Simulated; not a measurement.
# O6NdNbBa2, PBE: a self-consistent calculation at fixed positions

Program: an electronic-structure code (development build), plane waves with its own PAW datasets. The cell is strained, with displaced atoms. It was generated, and needn't be a real material.

## Input

Lengths are in Å, energies in eV and positions fractional. Keys for the starting density, mixing and convergence are left out.

```yaml
crystal:
  lattice:
    - [3.105799, 3.099807, 4.378389]
    - [3.10443, -3.093965, 4.375224]
    - [3.127645, 3.095341, -4.376195]
  atoms:
    - { symbol: O, position: [0.267287, 0.956486, 0.212071] }
    - { symbol: O, position: [0.252277, 0.510211, 0.805135] }
    - { symbol: O, position: [0.735227, 0.027152, 0.812372] }
    - { symbol: O, position: [0.741329, 0.49945, 0.194181] }
    - { symbol: Nd, position: [0.982912, 0.515486, 0.510671] }
    - { symbol: O, position: [0.291878, 0.56309, 0.272829] }
    - { symbol: O, position: [0.742369, 0.440017, 0.703641] }
    - { symbol: Nb, position: [0.492145, 0.495493, 0.987887] }
    - { symbol: Ba, position: [0.753488, 0.01701, 0.244015] }
    - { symbol: Ba, position: [0.229291, 0.029468, 0.758743] }
kpoints:
  mp_grid: { grid: [4, 4, 4], shift: [0.5, 0.0, 0.0] }
magnetization:
  spin_polarized: false
scf:
  occupations: { method: fermi_dirac }
  lower_state_search: "off"
hamiltonian:
  pseudopotentials: { kind: paw }
  xc: pbe
basis:
  ecutwfc: 420
```

## Result

- Free energy: -27199.6039 eV per cell, -2719.9604 eV per atom (its zero depends on the PAW datasets)
- Energy extrapolated to zero smearing: -27199.2688 eV per cell
- Valence electrons: 83
- k-points at the start of the run: 32
- Spin: not polarised

Electrons near each atom are the smooth valence density's integral over a sphere (radii in Å: O 0.95, Nd 1.40, Nb 1.40, Ba 1.40). The spheres may overlap, only waves up to 11 Å⁻¹ are summed, and the values aren't ionic charges.

| Atom | Electrons |
|---|---|
| O 1 | 5.64 |
| O 2 | 5.73 |
| O 3 | 5.67 |
| O 4 | 5.66 |
| Nd 5 | 11.59 |
| O 6 | 5.70 |
| O 7 | 5.67 |
| Nb 8 | 12.13 |
| Ba 9 | 7.34 |
| Ba 10 | 7.33 |

Long-wave Fourier components of the smooth valence density, as its integral over the cell times exp(-iG·r), in electrons:

| h k l | d, Å | Re | Im |
|---|---|---|---|
| 0 0 1 | 5.083 | 5.01 | 0.91 |
| 1 1 0 | 5.071 | 7.84 | -0.10 |
| 1 0 0 | 5.059 | -1.80 | 0.91 |
| 0 1 -1 | 5.054 | -3.73 | 0.54 |
| 1 0 1 | 4.394 | -17.5 | 0.48 |
| 0 1 0 | 4.392 | -17.3 | -0.05 |
| 1 1 -1 | 4.377 | 17.8 | 4.79 |
| 1 1 1 | 3.116 | 10.7 | -0.01 |
| 1 0 -1 | 3.104 | -12.0 | -2.73 |
| 0 1 -2 | 3.103 | -12.7 | -1.95 |
| 2 1 0 | 3.099 | -13.9 | -3.26 |
| 1 -1 1 | 3.097 | 12.0 | 3.58 |
| 1 2 -1 | 3.096 | -13.7 | 2.16 |
| 1 0 2 | 2.655 | 6.12 | -0.34 |

This state isn't known to be the ground state.
